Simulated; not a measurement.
# Fe2K2S4, r2SCAN: a self-consistent calculation at fixed positions

Program: an electronic-structure code (development build), plane waves with its own PAW datasets. The cell matches entry 1008340 of the Crystallography Open Database, at 1.008 times its volume per atom.

## Input

Lengths are in Å, energies in eV and positions fractional. Keys for the starting density, mixing and convergence are left out.

```yaml
crystal:
  lattice:
    - [3.52273028, 5.61441404, 0.0]
    - [3.52273028, -5.61441404, 0.0]
    - [2.13649481, 0.0, -4.96088441]
  atoms:
    - { symbol: Fe, position: [0.999, 0.001, 0.75] }
    - { symbol: Fe, position: [0.001, 0.999, 0.25] }
    - { symbol: K, position: [0.35, 0.65, 0.75] }
    - { symbol: K, position: [0.65, 0.35, 0.25] }
    - { symbol: S, position: [0.313, 0.083, 0.878] }
    - { symbol: S, position: [0.917, 0.687, 0.622] }
    - { symbol: S, position: [0.687, 0.917, 0.122] }
    - { symbol: S, position: [0.083, 0.313, 0.378] }
kpoints:
  mp_grid: { grid: [3, 3, 4], shift: [0.0, 0.0, 0.5] }
magnetization:
  spin_polarized: true
scf:
  occupations: { method: fermi_dirac, width: 0.1097 }
hamiltonian:
  pseudopotentials: { kind: paw }
  xc: r2scan
basis:
  ecutwfc: 500
```

## Result

- Free energy: -15688.1269 eV per cell, -1961.0159 eV per atom (its zero depends on the PAW datasets)
- Energy extrapolated to zero smearing: -15688.1258 eV per cell
- Valence electrons: 74
- k-points at the start of the run: 18 (the crystal's symmetry wasn't imposed)
- Spin: collinear
- Total spin moment of the cell: about 0.0 μB

Electrons near each atom are the smooth valence density's integral over a sphere (radii in Å: Fe 1.40, K 1.40, S 1.32). The spheres may overlap, only waves up to 11 Å⁻¹ are summed, and the values aren't ionic charges. The spin moments are the program's own, from other spheres that don't overlap.

| Atom | Electrons | Spin moment, μB |
|---|---|---|
| Fe 1 | 15.73 | 3.28 |
| Fe 2 | 15.73 | -3.28 |
| K 3 | 7.83 | 0.00 |
| K 4 | 7.83 | 0.00 |
| S 5 | 5.39 | 0.03 |
| S 6 | 5.39 | 0.03 |
| S 7 | 5.39 | -0.03 |
| S 8 | 5.39 | -0.03 |

Long-wave Fourier components of the smooth valence density, as its integral over the cell times exp(-iG·r), in electrons:

| h k l | d, Å | Re | Im |
|---|---|---|---|
| 1 -1 0 | 5.614 | 26.3 | 0.00 |
| 0 1 0 | 5.607 | 24.5 | 0.00 |
| 1 0 0 | 5.607 | 24.5 | 0.00 |
| 0 1 1 | 4.574 | -5.37 | 0.00 |
| 1 0 1 | 4.574 | 5.37 | 0.00 |
| 1 -1 1 | 3.718 | -1.70 | 0.00 |
| 1 -1 -1 | 3.718 | 1.70 | 0.00 |
| 1 -2 0 | 3.240 | 31.4 | 0.00 |
| 2 -1 0 | 3.240 | 31.4 | 0.00 |
| 1 1 0 | 3.235 | 24.9 | 0.00 |
| 0 1 -1 | 3.209 | 15.6 | 0.00 |
| 1 0 -1 | 3.209 | -15.6 | 0.00 |
| 1 -2 -1 | 2.998 | 1.28 | 0.00 |
| 2 -1 1 | 2.998 | -1.28 | 0.00 |

This state isn't known to be the ground state.
